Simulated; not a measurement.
# Cs3Si2As4, a composed functional: a self-consistent calculation at fixed positions

Program: an electronic-structure code (development build), plane waves with its own PAW datasets. The cell is a crystal's, with a point defect. It was generated, and needn't be a real material.

## Input

Lengths are in Å, energies in eV and positions fractional. Keys for the starting density, mixing and convergence are left out.

```yaml
crystal:
  lattice:
    - [0.184629, 0.098695, 6.501378]
    - [7.541759, -3.73006, 3.399914]
    - [7.392788, 3.797998, -2.985074]
  atoms:
    - { symbol: Cs, position: [0.32434, 0.028212, 0.686134] }
    - { symbol: Cs, position: [0.668937, 0.98353, 0.308089] }
    - { symbol: Cs, position: [0.169286, 0.683541, 0.012909] }
    - { symbol: Si, position: [0.245073, 0.502244, 0.493824] }
    - { symbol: Si, position: [0.754511, 0.501441, 0.50578] }
    - { symbol: As, position: [0.35523, 0.741694, 0.440825] }
    - { symbol: As, position: [0.649377, 0.248384, 0.570317] }
    - { symbol: As, position: [0.159958, 0.437626, 0.739445] }
    - { symbol: As, position: [0.8449, 0.563852, 0.252769] }
kpoints:
  mp_grid: { grid: [4, 3, 3], shift: [0.5, 0.0, 0.5] }
magnetization:
  spin_polarized: false
scf:
  occupations: { method: gaussian, width: 0.0444 }
  lower_state_search: "off"
hamiltonian:
  pseudopotentials: { kind: paw }
  xc: { exchange: { rpbe: 0.88, rpw86: 0.12 }, correlation: lyp }
basis:
  ecutwfc: 420
```

## Result

- Free energy: -37789.2598 eV per cell, -4198.8066 eV per atom (its zero depends on the PAW datasets)
- Energy extrapolated to zero smearing: -37789.2598 eV per cell
- Valence electrons: 95
- k-points at the start of the run: 18
- Spin: not polarised

Electrons near each atom are the smooth valence density's integral over a sphere (radii in Å: Cs 1.40, Si 1.40, As 1.40). The spheres may overlap, only waves up to 11 Å⁻¹ are summed, and the values aren't ionic charges.

| Atom | Electrons |
|---|---|
| Cs 1 | 6.69 |
| Cs 2 | 6.68 |
| Cs 3 | 6.68 |
| Si 4 | 3.49 |
| Si 5 | 3.40 |
| As 6 | 14.11 |
| As 7 | 14.08 |
| As 8 | 14.12 |
| As 9 | 14.10 |

Long-wave Fourier components of the smooth valence density, as its integral over the cell times exp(-iG·r), in electrons:

| h k l | d, Å | Re | Im |
|---|---|---|---|
| 0 1 1 | 7.458 | 24.2 | 6.99 |
| 0 0 1 | 6.811 | -30.9 | 0.17 |
| 0 1 0 | 6.767 | -21.3 | 5.96 |
| 1 1 0 | 6.078 | -4.41 | 6.14 |
| 1 0 -1 | 5.834 | -4.33 | -3.92 |
| 1 0 0 | 5.018 | -3.81 | -5.10 |
| 1 1 -1 | 4.871 | -0.93 | 3.56 |
| 1 1 1 | 4.260 | -23.3 | 4.09 |
| 0 1 2 | 4.180 | -9.54 | 6.35 |
| 0 2 1 | 4.150 | -4.53 | -2.85 |
| 1 2 0 | 4.149 | 26.1 | 1.51 |
| 1 -1 -1 | 4.073 | 23.4 | -2.02 |
| 1 2 1 | 4.058 | 2.96 | 1.09 |
| 1 0 -2 | 4.011 | -23.3 | -4.35 |

This state isn't known to be the ground state.
